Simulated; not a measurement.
# Ti2Ge2Tb2, PBE: a self-consistent calculation at fixed positions

Program: an electronic-structure code (development build), plane waves with its own PAW datasets. The cell matches entry 1526897 of the Crystallography Open Database, at 0.974 times its volume per atom.

## Input

Lengths are in Å, energies in eV and positions fractional. Keys for the starting density, mixing and convergence are left out.

```yaml
crystal:
  lattice:
    - [4.0041313, 0.0, 0.0]
    - [0.0, 4.0041313, 0.0]
    - [0.0, 0.0, 7.56908701]
  atoms:
    - { symbol: Ti, position: [0.75, 0.25, 0.0] }
    - { symbol: Ti, position: [0.25, 0.75, 0.0] }
    - { symbol: Ge, position: [0.25, 0.25, 0.247] }
    - { symbol: Ge, position: [0.75, 0.75, 0.753] }
    - { symbol: Tb, position: [0.25, 0.25, 0.656] }
    - { symbol: Tb, position: [0.75, 0.75, 0.344] }
kpoints:
  mp_grid: { grid: [5, 5, 3], shift: [0.5, 0.5, 0.0] }
magnetization:
  spin_polarized: true
scf:
  occupations: { method: methfessel_paxton, width: 0.1914 }
hamiltonian:
  pseudopotentials: { kind: paw }
  xc: pbe
basis:
  ecutwfc: 420
```

## Result

- Free energy: -33480.6486 eV per cell, -5580.1081 eV per atom (its zero depends on the PAW datasets)
- Energy extrapolated to zero smearing: -33480.6691 eV per cell
- Valence electrons: 90
- k-points at the start of the run: 12
- Spin: collinear
- Total spin moment of the cell: about 11.9 μB

Electrons near each atom are the smooth valence density's integral over a sphere (radii in Å: Ti 1.40, Ge 1.40, Tb 1.40). The spheres may overlap, only waves up to 11 Å⁻¹ are summed, and the values aren't ionic charges. The spin moments are the program's own, from other spheres that don't overlap.

| Atom | Electrons | Spin moment, μB |
|---|---|---|
| Ti 1 | 10.96 | -0.28 |
| Ti 2 | 10.96 | -0.28 |
| Ge 3 | 13.21 | -0.01 |
| Ge 4 | 13.21 | -0.01 |
| Tb 5 | 16.80 | 6.03 |
| Tb 6 | 16.80 | 6.03 |

Long-wave Fourier components of the smooth valence density, as its integral over the cell times exp(-iG·r), in electrons:

| h k l | d, Å | Re | Im |
|---|---|---|---|
| 0 0 1 | 7.569 | 3.23 | 0.00 |
| 0 0 2 | 3.784 | -15.1 | 0.00 |
| 0 1 1 | 3.539 | 0.29 | 0.00 |
| 0 1 -1 | 3.539 | -0.29 | 0.00 |
| 1 0 1 | 3.539 | 0.29 | 0.00 |
| 1 0 -1 | 3.539 | -0.29 | 0.00 |
| 1 1 0 | 2.831 | -26.9 | 0.00 |
| 1 -1 0 | 2.831 | 26.9 | 0.00 |
| 0 1 2 | 2.750 | -20.4 | 0.00 |
| 0 1 -2 | 2.750 | 20.4 | 0.00 |
| 1 0 2 | 2.750 | -20.4 | 0.00 |
| 1 0 -2 | 2.750 | 20.4 | 0.00 |
| 1 1 1 | 2.652 | 24.2 | 0.00 |
| 1 1 -1 | 2.652 | 24.2 | 0.00 |

This state isn't known to be the ground state. An open f shell has many self-consistent states, and a run often ends in a higher one.
